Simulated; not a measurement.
# PdMn3N, HSE06: a self-consistent calculation at fixed positions

Program: an electronic-structure code (development build), plane waves with its own PAW datasets. The cell is strained, with displaced atoms. It was generated, and needn't be a real material.

## Input

Lengths are in Å, energies in eV and positions fractional. Keys for the starting density, mixing and convergence are left out.

```yaml
crystal:
  lattice:
    - [4.052286, 0.028329, -0.020546]
    - [0.028329, 4.070165, -0.023067]
    - [-0.020546, -0.023067, 4.018542]
  atoms:
    - { symbol: Pd, position: [0.038196, 0.039507, 0.998832], spin: 1.0 }
    - { symbol: Mn, position: [0.017671, 0.511672, 0.485332], spin: -4.5 }
    - { symbol: Mn, position: [0.510989, 0.963948, 0.503277], spin: 4.5 }
    - { symbol: Mn, position: [0.486633, 0.45817, 0.976607], spin: -4.5 }
    - { symbol: "N", position: [0.525933, 0.516712, 0.536925] }
kpoints:
  mp_grid: { grid: [3, 3, 3], shift: [0, 0, 0] }
magnetization:
  spin_polarized: true
scf:
  occupations: { method: methfessel_paxton, width: 0.0397 }
hamiltonian:
  pseudopotentials: { kind: paw }
  xc: hse06
basis:
  ecutwfc: 420
```

## Result

The hybrid ran on the mesh above. Its free energy and density were then corrected to a 5×5×5 mesh, by adding the change that a PBE run showed between the two meshes.

- Free energy: -19054.9216 eV per cell, -3810.9843 eV per atom (its zero depends on the PAW datasets)
- Valence electrons: 68
- k-points at the start of the run: 14
- Spin: collinear
- Total spin moment of the cell: about -3.8 μB

Electrons near each atom are the smooth valence density's integral over a sphere (radii in Å: Pd 1.40, Mn 1.40, N 1.02). The spheres may overlap, only waves up to 11 Å⁻¹ are summed, and the values aren't ionic charges. The spin moments are the program's own, from other spheres that don't overlap.

| Atom | Electrons | Spin moment, μB |
|---|---|---|
| Pd 1 | 17.43 | -0.12 |
| Mn 2 | 14.48 | -3.63 |
| Mn 3 | 14.63 | 3.35 |
| Mn 4 | 14.79 | -3.29 |
| N 5 | 5.21 | 0.05 |

Long-wave Fourier components of the smooth valence density, as its integral over the cell times exp(-iG·r), in electrons:

| h k l | d, Å | Re | Im |
|---|---|---|---|
| 0 1 0 | 4.070 | -2.22 | -2.61 |
| 1 0 0 | 4.052 | -2.26 | -4.24 |
| 0 0 1 | 4.018 | -1.85 | 1.94 |
| 1 1 0 | 2.892 | 2.81 | -2.56 |
| 0 1 -1 | 2.876 | 4.35 | -7.73 |
| 1 0 -1 | 2.868 | 4.36 | -0.33 |
| 1 -1 0 | 2.852 | 4.74 | 1.43 |
| 0 1 1 | 2.843 | 4.99 | -9.69 |
| 1 0 1 | 2.839 | 4.11 | -6.91 |
| 1 1 -1 | 2.364 | 31.0 | -3.40 |
| 1 1 1 | 2.330 | 30.4 | 1.57 |
| 1 -1 1 | 2.326 | 31.9 | -1.57 |
| 1 -1 -1 | 2.325 | 31.4 | -6.69 |
| 0 2 0 | 2.035 | 29.9 | 2.01 |

This state isn't known to be the ground state.
